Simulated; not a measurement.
# Se8Tb4Cu4, a composed functional: a self-consistent calculation at fixed positions

Program: an electronic-structure code (development build), plane waves with its own PAW datasets. The cell is a known structure type with other elements put in, at an estimated volume. It was generated, and needn't be a real material.

## Input

Lengths are in Å, energies in eV and positions fractional. Keys for the starting density, mixing and convergence are left out.

```yaml
crystal:
  lattice:
    - [6.644085, 0.0, 0.0]
    - [0.0, 7.277068, 0.0]
    - [-0.995776, 0.0, 6.898276]
  atoms:
    - { symbol: Se, position: [0.0733, 0.2278, 0.4998] }
    - { symbol: Se, position: [0.9267, 0.7278, 0.0002] }
    - { symbol: Se, position: [0.9267, 0.7722, 0.5002] }
    - { symbol: Se, position: [0.0733, 0.2722, 0.9998] }
    - { symbol: Tb, position: [0.80606, 0.05005, 0.19683] }
    - { symbol: Tb, position: [0.19394, 0.55005, 0.30317] }
    - { symbol: Tb, position: [0.19394, 0.94995, 0.80317] }
    - { symbol: Tb, position: [0.80606, 0.44995, 0.69683] }
    - { symbol: Cu, position: [0.40967, 0.15572, 0.43886] }
    - { symbol: Cu, position: [0.59033, 0.65572, 0.06114] }
    - { symbol: Cu, position: [0.59033, 0.84428, 0.56114] }
    - { symbol: Cu, position: [0.40967, 0.34428, 0.93886] }
    - { symbol: Se, position: [0.4091, 0.6151, 0.7161] }
    - { symbol: Se, position: [0.5909, 0.1151, 0.7839] }
    - { symbol: Se, position: [0.5909, 0.3849, 0.2839] }
    - { symbol: Se, position: [0.4091, 0.8849, 0.2161] }
kpoints:
  mp_grid: { grid: [3, 3, 3], shift: [0.0, 0.0, 0.0] }
magnetization:
  spin_polarized: false
scf:
  occupations: { method: fermi_dirac, width: 0.0144 }
  lower_state_search: standard
hamiltonian:
  pseudopotentials: { kind: paw }
  xc: { exchange: r2scan, correlation: pbesol }
basis:
  ecutwfc: 500
```

## Result

- Free energy: -110290.9964 eV per cell, -6893.1873 eV per atom (its zero depends on the PAW datasets)
- Energy extrapolated to zero smearing: -110290.9964 eV per cell
- Valence electrons: 280
- k-points at the start of the run: 10
- Spin: not polarised

Electrons near each atom are the smooth valence density's integral over a sphere (radii in Å: Se 1.40, Tb 1.40, Cu 1.40). The spheres may overlap, only waves up to 11 Å⁻¹ are summed, and the values aren't ionic charges.

| Atom | Electrons |
|---|---|
| Se 1 | 15.26 |
| Se 2 | 15.26 |
| Se 3 | 15.26 |
| Se 4 | 15.26 |
| Tb 5 | 16.67 |
| Tb 6 | 16.67 |
| Tb 7 | 16.67 |
| Tb 8 | 16.67 |
| Cu 9 | 18.64 |
| Cu 10 | 18.64 |
| Cu 11 | 18.64 |
| Cu 12 | 18.64 |
| Se 13 | 15.27 |
| Se 14 | 15.27 |
| Se 15 | 15.27 |
| Se 16 | 15.27 |

Long-wave Fourier components of the smooth valence density, as its integral over the cell times exp(-iG·r), in electrons:

| h k l | d, Å | Re | Im |
|---|---|---|---|
| 1 0 0 | 6.576 | -33.8 | 0.00 |
| 0 1 1 | 5.006 | -15.2 | 0.00 |
| 0 1 -1 | 5.006 | -15.2 | 0.00 |
| 1 1 0 | 4.879 | -17.4 | 0.00 |
| 1 -1 0 | 4.879 | 17.4 | 0.00 |
| 1 1 -1 | 4.199 | 1.44 | 0.00 |
| 1 -1 -1 | 4.199 | 1.44 | 0.00 |
| 1 1 1 | 3.798 | 39.1 | 0.00 |
| 1 -1 1 | 3.798 | 39.1 | 0.00 |
| 0 2 0 | 3.639 | -22.4 | 0.00 |
| 0 0 2 | 3.449 | 8.75 | 0.00 |
| 2 0 0 | 3.288 | 35.4 | 0.00 |
| 1 0 -2 | 3.252 | -13.9 | 0.00 |
| 0 2 1 | 3.218 | -3.52 | 0.00 |

This state isn't known to be the ground state.
